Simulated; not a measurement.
# Al2As2, r2SCAN0: a self-consistent calculation at fixed positions

Program: an electronic-structure code (development build), plane waves with its own PAW datasets. The cell is strained, with displaced atoms. It was generated, and needn't be a real material.

## Input

Lengths are in Å, energies in eV and positions fractional. Keys for the starting density, mixing and convergence are left out.

```yaml
crystal:
  lattice:
    - [-2.715561, 5.455944, 2.71053]
    - [2.75815, -0.004416, 2.761952]
    - [2.750444, 2.743769, 0.003289]
  atoms:
    - { symbol: Al, position: [0.008745, 0.007833, 0.991378] }
    - { symbol: Al, position: [0.495901, 0.501855, 0.005936] }
    - { symbol: As, position: [0.132525, 0.374842, 0.233524] }
    - { symbol: As, position: [0.622654, 0.8826, 0.251651] }
kpoints:
  mp_grid: { grid: [2, 3, 3], shift: [0, 0, 0] }
magnetization:
  spin_polarized: false
scf:
  occupations: { method: fermi_dirac }
hamiltonian:
  pseudopotentials: { kind: paw }
  xc: r2scan0
basis:
  ecutwfc: 500
```

## Result

The hybrid ran on the mesh above. Its free energy and density were then corrected to a 3×5×6 mesh, by adding the change that an r2SCAN run showed between the two meshes.

- Free energy: -10810.3548 eV per cell, -2702.5887 eV per atom (its zero depends on the PAW datasets)
- Valence electrons: 36
- k-points at the start of the run: 10
- Spin: not polarised

Electrons near each atom are the smooth valence density's integral over a sphere (radii in Å: Al 1.40, As 1.40). The spheres may overlap, only waves up to 11 Å⁻¹ are summed, and the values aren't ionic charges.

| Atom | Electrons |
|---|---|
| Al 1 | 2.35 |
| Al 2 | 2.45 |
| As 3 | 14.58 |
| As 4 | 14.50 |

Long-wave Fourier components of the smooth valence density, as the integral over the cell of the density times exp(-iG·r), in electrons:

| h k l | d, Å | Re | Im |
|---|---|---|---|
| 1 0 0 | 6.284 | -0.63 | -0.73 |
| 0 1 0 | 3.327 | 0.35 | -0.42 |
| 0 1 1 | 3.320 | -1.23 | -1.23 |
| 1 0 1 | 3.311 | 0.39 | -0.39 |
| 1 -1 0 | 3.181 | 1.07 | 21.2 |
| 1 1 1 | 3.175 | 1.06 | 21.1 |
| 0 0 1 | 3.170 | 2.18 | -21.0 |
| 2 0 0 | 3.142 | 0.47 | -21.0 |
| 1 1 0 | 2.747 | -18.4 | 0.73 |
| 1 -1 -1 | 2.744 | -18.3 | 0.76 |
| 2 0 1 | 2.737 | -18.4 | -0.27 |
| 2 -1 0 | 2.516 | 1.09 | -1.12 |
| 2 1 1 | 2.513 | -0.23 | 0.22 |
| 1 0 -1 | 2.512 | 1.04 | -1.21 |

This state isn't known to be the ground state.
